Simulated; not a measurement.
# Pt3BPr, PBE: a self-consistent calculation at fixed positions

Program: an electronic-structure code (development build), plane waves with its own PAW datasets. The cell matches entry 1511302 of the Crystallography Open Database, at 1.018 times its volume per atom.

## Input

Lengths are in Å, energies in eV and positions fractional. Keys for the starting density, mixing and convergence are left out.

```yaml
crystal:
  lattice:
    - [4.018264, 0.0, 0.0]
    - [0.0, 4.018264, 0.0]
    - [0.0, 0.0, 5.090472]
  atoms:
    - { symbol: Pt, position: [0.0, 0.5, 0.5] }
    - { symbol: Pt, position: [0.5, 0.0, 0.5] }
    - { symbol: B, position: [0.5, 0.5, 0.665] }
    - { symbol: Pr, position: [0.0, 0.0, 0.0] }
    - { symbol: Pt, position: [0.5, 0.5, 0.1076] }
kpoints:
  mp_grid: { grid: [5, 5, 4], shift: [0.5, 0.5, 0.0] }
magnetization:
  spin_polarized: false
scf:
  occupations: { method: fermi_dirac }
  lower_state_search: "off"
hamiltonian:
  pseudopotentials: { kind: paw }
  xc: pbe
basis:
  ecutwfc: 420
```

## Result

- Free energy: -44663.3271 eV per cell, -8932.6654 eV per atom (its zero depends on the PAW datasets)
- Energy extrapolated to zero smearing: -44663.1059 eV per cell
- Valence electrons: 70
- k-points at the start of the run: 18
- Spin: not polarised

Electrons near each atom are the smooth valence density's integral over a sphere (radii in Å: Pt 1.40, B 1.15, Pr 1.40). The spheres may overlap, only waves up to 11 Å⁻¹ are summed, and the values aren't ionic charges.

| Atom | Electrons |
|---|---|
| Pt 1 | 17.15 |
| Pt 2 | 17.15 |
| B 3 | 3.05 |
| Pr 4 | 10.49 |
| Pt 5 | 17.17 |

Long-wave Fourier components of the smooth valence density, as its integral over the cell times exp(-iG·r), in electrons:

| h k l | d, Å | Re | Im |
|---|---|---|---|
| 0 0 1 | 5.090 | -9.95 | -7.37 |
| 0 1 0 | 4.018 | -7.50 | 0.00 |
| 1 0 0 | 4.018 | -7.50 | 0.00 |
| 0 1 1 | 3.154 | -2.24 | 5.80 |
| 0 1 -1 | 3.154 | -2.24 | -5.80 |
| 1 0 1 | 3.154 | -2.24 | 5.80 |
| 1 0 -1 | 3.154 | -2.24 | -5.80 |
| 1 1 0 | 2.841 | -3.93 | 0.00 |
| 1 -1 0 | 2.841 | -3.93 | 0.00 |
| 0 0 2 | 2.545 | 24.0 | -9.81 |
| 1 1 1 | 2.481 | 28.0 | -4.71 |
| 1 1 -1 | 2.481 | 28.0 | 4.71 |
| 1 -1 1 | 2.481 | 28.0 | -4.71 |
| 1 -1 -1 | 2.481 | 28.0 | 4.71 |

This state isn't known to be the ground state.
